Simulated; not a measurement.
# Mg2Bi2CaC2H4Cl2F2, a composed functional: a self-consistent calculation at fixed positions

Program: an electronic-structure code (development build), plane waves with its own PAW datasets. The cell is a stack of two films. It was generated, and needn't be a real material.

## Input

Lengths are in Å, energies in eV and positions fractional. Keys for the starting density, mixing and convergence are left out.

```yaml
crystal:
  lattice:
    - [4.46567, 0.000807, 0.035308]
    - [-0.001314, -7.329131, 0.006051]
    - [0.075161, -0.007915, 9.603438]
  atoms:
    - { symbol: Mg, position: [0.332849, 0.058508, 0.244641] }
    - { symbol: Mg, position: [0.825608, 0.803178, 0.41259] }
    - { symbol: Bi, position: [0.329908, 0.678296, 0.243439] }
    - { symbol: Bi, position: [0.817631, 0.185601, 0.40762] }
    - { symbol: Ca, position: [0.835532, 0.432283, 0.085708] }
    - { symbol: C, position: [0.48557, 0.701435, 0.790069] }
    - { symbol: C, position: [0.981791, 0.241617, 0.923979] }
    - { symbol: H, position: [0.254961, 0.671969, 0.753323] }
    - { symbol: H, position: [0.745412, 0.279521, 0.943724] }
    - { symbol: H, position: [0.530759, 0.718559, 0.877296] }
    - { symbol: H, position: [0.027534, 0.222773, 0.82427] }
    - { symbol: Cl, position: [0.619199, 0.912355, 0.703225] }
    - { symbol: Cl, position: [0.125458, 0.253467, 0.565766] }
    - { symbol: F, position: [0.684962, 0.540561, 0.747424] }
    - { symbol: F, position: [0.187341, 0.397358, 0.960761] }
kpoints:
  mp_grid: { grid: [4, 3, 2], shift: [0.5, 0.5, 0.5] }
magnetization:
  spin_polarized: false
scf:
  occupations: { method: fermi_dirac, width: 0.0103 }
  lower_state_search: "off"
hamiltonian:
  pseudopotentials: { kind: paw }
  xc:
    exchange: { pbe: { weight: 1.0, kappa: 0.849, mu: 0.1108 } }
    correlation: lyp
basis:
  ecutwfc: 420
```

## Result

- Free energy: -34236.4213 eV per cell, -2282.4281 eV per atom (its zero depends on the PAW datasets)
- Energy extrapolated to zero smearing: -34236.4213 eV per cell
- Valence electrons: 100
- k-points at the start of the run: 12
- Spin: not polarised

Electrons near each atom are the smooth valence density's integral over a sphere (radii in Å: Mg 1.40, Bi 1.40, Ca 1.40, C 1.06, H 0.66, Cl 1.28, F 0.96). The spheres may overlap, only waves up to 11 Å⁻¹ are summed, and the values aren't ionic charges.

| Atom | Electrons |
|---|---|
| Mg 1 | 8.88 |
| Mg 2 | 8.87 |
| Bi 3 | 13.00 |
| Bi 4 | 13.24 |
| Ca 5 | 8.84 |
| C 6 | 4.46 |
| C 7 | 4.38 |
| H 8 | 0.83 |
| H 9 | 0.90 |
| H 10 | 1.21 |
| H 11 | 1.01 |
| Cl 12 | 6.24 |
| Cl 13 | 6.43 |
| F 14 | 6.66 |
| F 15 | 6.78 |

Long-wave Fourier components of the smooth valence density, as its integral over the cell times exp(-iG·r), in electrons:

| h k l | d, Å | Re | Im |
|---|---|---|---|
| 0 0 1 | 9.602 | -6.03 | -15.4 |
| 0 1 0 | 7.329 | -5.09 | -4.17 |
| 0 1 1 | 5.831 | -17.7 | -9.66 |
| 0 1 -1 | 5.821 | -20.9 | 5.10 |
| 0 0 2 | 4.801 | -11.0 | 12.0 |
| 1 0 0 | 4.465 | 2.68 | 6.49 |
| 1 0 1 | 4.074 | -11.1 | -14.0 |
| 1 0 -1 | 4.025 | 7.63 | -9.42 |
| 0 1 2 | 4.019 | -2.54 | -16.1 |
| 0 1 -2 | 4.013 | -4.84 | -29.9 |
| 1 -1 0 | 3.814 | -4.55 | 18.7 |
| 1 1 0 | 3.813 | -1.07 | -18.6 |
| 0 2 0 | 3.665 | -11.3 | -5.60 |
| 1 1 1 | 3.561 | 0.96 | -17.8 |

This state isn't known to be the ground state.
